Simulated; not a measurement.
# Cd4Au4Sm4, r2SCAN: a self-consistent calculation at fixed positions

Program: an electronic-structure code (development build), plane waves with its own PAW datasets. The cell is a known structure type with other elements put in, at an estimated volume. It was generated, and needn't be a real material.

## Input

Lengths are in Å, energies in eV and positions fractional. Keys for the starting density, mixing and convergence are left out.

```yaml
crystal:
  lattice:
    - [7.49502, 0.0, 0.0]
    - [0.0, 4.419238, 0.0]
    - [0.0, 0.0, 8.678709]
  atoms:
    - { symbol: Cd, position: [0.14035, 0.25, 0.06277] }
    - { symbol: Cd, position: [0.35965, 0.75, 0.56277] }
    - { symbol: Cd, position: [0.64035, 0.25, 0.43723] }
    - { symbol: Cd, position: [0.85965, 0.75, 0.93723] }
    - { symbol: Au, position: [0.2651, 0.25, 0.37271] }
    - { symbol: Au, position: [0.2349, 0.75, 0.87271] }
    - { symbol: Au, position: [0.7651, 0.25, 0.12729] }
    - { symbol: Au, position: [0.7349, 0.75, 0.62729] }
    - { symbol: Sm, position: [0.033, 0.25, 0.68027] }
    - { symbol: Sm, position: [0.467, 0.75, 0.18027] }
    - { symbol: Sm, position: [0.533, 0.25, 0.81973] }
    - { symbol: Sm, position: [0.967, 0.75, 0.31973] }
kpoints:
  mp_grid: { grid: [3, 4, 2], shift: [0.5, 0.5, 0.5] }
magnetization:
  spin_polarized: false
scf:
  occupations: { method: methfessel_paxton, width: 0.0175 }
hamiltonian:
  pseudopotentials: { kind: paw }
  xc: r2scan
basis:
  ecutwfc: 500
```

## Result

- Free energy: -118747.2793 eV per cell, -9895.6066 eV per atom (its zero depends on the PAW datasets)
- Energy extrapolated to zero smearing: -118747.2796 eV per cell
- Valence electrons: 220
- k-points at the start of the run: 4
- Spin: not polarised

Electrons near each atom are the smooth valence density's integral over a sphere (radii in Å: Cd 1.40, Au 1.40, Sm 1.40). The spheres may overlap, only waves up to 11 Å⁻¹ are summed, and the values aren't ionic charges.

| Atom | Electrons |
|---|---|
| Cd 1 | 18.84 |
| Cd 2 | 18.84 |
| Cd 3 | 18.84 |
| Cd 4 | 18.84 |
| Au 5 | 17.95 |
| Au 6 | 17.95 |
| Au 7 | 17.95 |
| Au 8 | 17.95 |
| Sm 9 | 13.67 |
| Sm 10 | 13.67 |
| Sm 11 | 13.67 |
| Sm 12 | 13.67 |

Long-wave Fourier components of the smooth valence density, as the integral over the cell of the density times exp(-iG·r), in electrons:

| h k l | d, Å | Re | Im |
|---|---|---|---|
| 1 0 1 | 5.673 | 24.2 | 0.00 |
| 1 0 -1 | 5.673 | 24.2 | 0.00 |
| 0 0 2 | 4.339 | 14.8 | 0.00 |
| 0 1 1 | 3.938 | -26.0 | 0.00 |
| 0 1 -1 | 3.938 | 26.0 | 0.00 |
| 1 0 2 | 3.755 | 15.1 | 0.00 |
| 1 0 -2 | 3.755 | -15.1 | 0.00 |
| 2 0 0 | 3.748 | -28.1 | 0.00 |
| 1 1 1 | 3.486 | -2.04 | 0.00 |
| 1 1 -1 | 3.486 | -2.04 | 0.00 |
| 1 -1 1 | 3.486 | 2.04 | 0.00 |
| 1 -1 -1 | 3.486 | 2.04 | 0.00 |
| 2 0 1 | 3.441 | -0.80 | 0.00 |
| 2 0 -1 | 3.441 | 0.80 | 0.00 |

This state isn't known to be the ground state. Spin polarisation was switched off, and a magnetic state may lie much lower.
